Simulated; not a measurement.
# Ca2Ti2Si2O10, a composed functional: a self-consistent calculation at fixed positions

Program: an electronic-structure code (development build), plane waves with its own PAW datasets. The cell is a slab in vacuum. It was generated, and needn't be a real material.

## Input

Lengths are in Å, energies in eV and positions fractional. Keys for the starting density, mixing and convergence are left out.

```yaml
crystal:
  lattice:
    - [6.785487, 0.0, 0.0]
    - [0.346218, -8.791781, 0.0]
    - [0.0, 0.0, 19.26643288]
  atoms:
    - { symbol: Ca, position: [0.367165, 0.580858, 0.49972875] }
    - { symbol: Ca, position: [0.853811, 0.92219, 0.49533356] }
    - { symbol: Ti, position: [0.110579, 0.248596, 0.50024088] }
    - { symbol: Ti, position: [0.611778, 0.255672, 0.49859682] }
    - { symbol: Si, position: [0.845688, 0.563273, 0.49821859] }
    - { symbol: Si, position: [0.35409, 0.938498, 0.49487733] }
    - { symbol: O, position: [0.857285, 0.182314, 0.49788316] }
    - { symbol: O, position: [0.355092, 0.324738, 0.4986058] }
    - { symbol: O, position: [0.773389, 0.67752, 0.55881818] }
    - { symbol: O, position: [0.937314, 0.682698, 0.44213361] }
    - { symbol: O, position: [0.436433, 0.814449, 0.44118182] }
    - { symbol: O, position: [0.276092, 0.805513, 0.55721829] }
    - { symbol: O, position: [0.035772, 0.465532, 0.52831478] }
    - { symbol: O, position: [0.695827, 0.461277, 0.46683519] }
    - { symbol: O, position: [0.177923, 0.043962, 0.46816865] }
    - { symbol: O, position: [0.52963, 0.03272, 0.53014864] }
kpoints:
  mp_grid: { grid: [3, 2, 1], shift: [0.5, 0.5, 0.0] }
magnetization:
  spin_polarized: false
scf:
  occupations: { method: fermi_dirac, width: 0.0943 }
  lower_state_search: "off"
hamiltonian:
  pseudopotentials: { kind: paw }
  xc: { exchange: rpw86, correlation: pbe }
efield:
  axis: 3
  dipole_correction: true
basis:
  ecutwfc: 420
```

## Result

- Free energy: -15752.6198 eV per cell, -984.5387 eV per atom (its zero depends on the PAW datasets)
- Energy extrapolated to zero smearing: -15752.4291 eV per cell
- Valence electrons: 112
- k-points at the start of the run: 3
- Spin: not polarised

Electrons near each atom are the smooth valence density's integral over a sphere (radii in Å: Ca 1.40, Ti 1.40, Si 1.40, O 0.95). The spheres may overlap, only waves up to 11 Å⁻¹ are summed, and the values aren't ionic charges.

| Atom | Electrons |
|---|---|
| Ca 1 | 8.46 |
| Ca 2 | 8.40 |
| Ti 3 | 11.77 |
| Ti 4 | 11.79 |
| Si 5 | 7.94 |
| Si 6 | 7.22 |
| O 7 | 5.86 |
| O 8 | 5.84 |
| O 9 | 5.70 |
| O 10 | 5.69 |
| O 11 | 5.74 |
| O 12 | 5.59 |
| O 13 | 5.80 |
| O 14 | 5.92 |
| O 15 | 5.89 |
| O 16 | 5.79 |

Long-wave Fourier components of the smooth valence density, as the integral over the cell of the density times exp(-iG·r), in electrons:

| h k l | d, Å | Re | Im |
|---|---|---|---|
| 0 0 1 | 19.266 | -108 | -0.93 |
| 0 0 2 | 9.633 | 98.4 | 1.74 |
| 0 1 0 | 8.792 | -1.20 | -4.53 |
| 0 1 1 | 7.998 | 0.96 | 5.60 |
| 0 1 -1 | 7.998 | 1.32 | 6.30 |
| 1 0 0 | 6.780 | -0.10 | 0.59 |
| 0 1 2 | 6.494 | -0.63 | -9.18 |
| 0 1 -2 | 6.494 | -1.34 | -10.5 |
| 0 0 3 | 6.422 | -83.8 | -2.36 |
| 1 0 1 | 6.396 | 0.33 | -0.76 |
| 1 0 -1 | 6.396 | -0.17 | -0.33 |
| 1 0 2 | 5.545 | -0.52 | 0.86 |
| 1 0 -2 | 5.545 | 0.49 | 0.00 |
| 1 1 0 | 5.474 | -2.17 | -4.55 |

This state isn't known to be the ground state.
